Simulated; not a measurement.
# In2Se4Tl2, PBE: a self-consistent calculation at fixed positions

Program: an electronic-structure code (development build), plane waves with its own PAW datasets. The cell is a known structure type with other elements put in, at an estimated volume, with no exact symmetry. It was generated, and needn't be a real material. It carries a charge of +1 e.

## Input

Lengths are in Å, energies in eV and positions fractional. Keys for the starting density, mixing and convergence are left out.

```yaml
crystal:
  lattice:
    - [-4.07812493, 4.06058643, 3.36530497]
    - [4.12627852, -4.01179386, 3.36455036]
    - [4.02017932, 3.95384726, -3.30772122]
  atoms:
    - { symbol: In, position: [0.758014, 0.228777, 0.423162], spin: 0.125 }
    - { symbol: In, position: [0.304949, 0.801946, 0.511668], spin: 0.125 }
    - { symbol: Se, position: [0.704419, 0.178957, 0.793129], spin: 0.125 }
    - { symbol: Se, position: [0.213265, 0.287805, 0.501866], spin: 0.125 }
    - { symbol: Se, position: [0.258263, 0.791381, 0.149578], spin: 0.125 }
    - { symbol: Se, position: [0.7887, 0.651589, 0.490436], spin: 0.125 }
    - { symbol: Tl, position: [0.251681, 0.263177, 0.050556], spin: 0.125 }
    - { symbol: Tl, position: [0.728185, 0.728315, 0.974149], spin: 0.125 }
kpoints:
  mp_grid: { grid: [4, 4, 3], shift: [0.5, 0.0, 0.0] }
magnetization:
  spin_polarized: true
scf:
  occupations: { method: fermi_dirac, width: 0.032 }
hamiltonian:
  pseudopotentials: { kind: paw }
  xc: pbe
basis:
  ecutwfc: 420
total_charge: 1.0
```

## Result

- Free energy: -55970.0876 eV per cell, -6996.2610 eV per atom (its zero depends on the PAW datasets)
- Energy extrapolated to zero smearing: -55970.0812 eV per cell
- Valence electrons: 115
- k-points at the start of the run: 24
- Spin: collinear, with every site's spin moment under 0.01 μB

Electrons near each atom are the smooth valence density's integral over a sphere (radii in Å: In 1.40, Se 1.40, Tl 1.40). The spheres may overlap, only waves up to 11 Å⁻¹ are summed, and the values aren't ionic charges.

| Atom | Electrons |
|---|---|
| In 1 | 11.36 |
| In 2 | 11.62 |
| Se 3 | 15.06 |
| Se 4 | 14.76 |
| Se 5 | 15.07 |
| Se 6 | 14.79 |
| Tl 7 | 11.12 |
| Tl 8 | 11.10 |

Long-wave Fourier components of the smooth valence density, as the integral over the cell of the density times exp(-iG·r), in electrons:

| h k l | d, Å | Re | Im |
|---|---|---|---|
| 1 -1 0 | 5.754 | -6.25 | -2.09 |
| 0 0 1 | 5.671 | -16.0 | -4.26 |
| 0 1 0 | 5.224 | 0.79 | -1.81 |
| 1 0 0 | 5.190 | -2.64 | -0.08 |
| 1 0 -1 | 5.152 | 15.9 | 0.32 |
| 0 1 -1 | 5.116 | -5.18 | 3.38 |
| 1 -1 -1 | 4.073 | 8.04 | 2.06 |
| 1 -1 1 | 4.007 | 0.32 | 1.63 |
| 1 1 -1 | 3.364 | 12.5 | 9.53 |
| 1 -2 0 | 3.218 | -37.3 | 8.42 |
| 0 1 1 | 3.207 | 19.0 | 7.72 |
| 2 -1 -1 | 3.201 | -32.6 | 3.82 |
| 2 -1 0 | 3.194 | 17.6 | -3.97 |
| 1 0 1 | 3.182 | -23.4 | -6.38 |

This state isn't known to be the ground state.
